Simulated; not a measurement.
# ZnMgSb, r2SCAN: a self-consistent calculation at fixed positions

Program: an electronic-structure code (development build), plane waves with its own PAW datasets. The cell is a known structure type with other elements put in, then strained and with its atoms displaced. It was generated, and needn't be a real material.

## Input

Lengths are in Å, energies in eV and positions fractional. Keys for the starting density, mixing and convergence are left out.

```yaml
crystal:
  lattice:
    - [-0.063748, 2.841225, 2.911515]
    - [2.784839, -0.019851, 2.867618]
    - [2.791155, 2.803644, -0.026167]
  atoms:
    - { symbol: Zn, position: [0.768063, 0.723408, 0.766969] }
    - { symbol: Mg, position: [0.268354, 0.260883, 0.255078] }
    - { symbol: Sb, position: [0.996701, 0.996914, 0.021927] }
kpoints:
  mp_grid: { grid: [5, 6, 6], shift: [0.5, 0.5, 0.0] }
magnetization:
  spin_polarized: false
scf:
  occupations: { method: fermi_dirac }
  lower_state_search: "off"
hamiltonian:
  pseudopotentials: { kind: paw }
  xc: r2scan
basis:
  ecutwfc: 500
```

## Result

- Free energy: -11747.7876 eV per cell, -3915.9292 eV per atom (its zero depends on the PAW datasets)
- Energy extrapolated to zero smearing: -11747.7710 eV per cell
- Valence electrons: 37
- k-points at the start of the run: 90
- Spin: not polarised

Electrons near each atom are the smooth valence density's integral over a sphere (radii in Å: Zn 1.40, Mg 1.40, Sb 1.40). The spheres may overlap, only waves up to 11 Å⁻¹ are summed, and the values aren't ionic charges.

| Atom | Electrons |
|---|---|
| Zn 1 | 11.92 |
| Mg 2 | 9.69 |
| Sb 3 | 13.89 |

Long-wave Fourier components of the smooth valence density, as its integral over the cell times exp(-iG·r), in electrons:

| h k l | d, Å | Re | Im |
|---|---|---|---|
| 1 0 0 | 3.348 | 9.88 | 1.70 |
| 0 0 1 | 3.289 | 10.2 | 0.11 |
| 0 1 0 | 3.281 | 7.58 | 1.56 |
| 1 1 1 | 3.249 | 10.6 | -2.55 |
| 1 1 0 | 2.902 | -6.47 | 1.19 |
| 1 0 1 | 2.832 | -6.36 | 1.80 |
| 0 1 1 | 2.819 | -6.57 | -0.81 |
| 1 0 -1 | 2.047 | 18.2 | 0.41 |
| 2 1 1 | 2.033 | 17.7 | -3.41 |
| 0 1 -1 | 2.021 | 17.8 | 2.45 |
| 1 -1 0 | 2.018 | 17.8 | -2.04 |
| 1 2 1 | 1.998 | 17.6 | -1.33 |
| 1 1 2 | 1.978 | 17.3 | -3.73 |
| 2 1 0 | 1.760 | 6.06 | -0.32 |

This state isn't known to be the ground state.
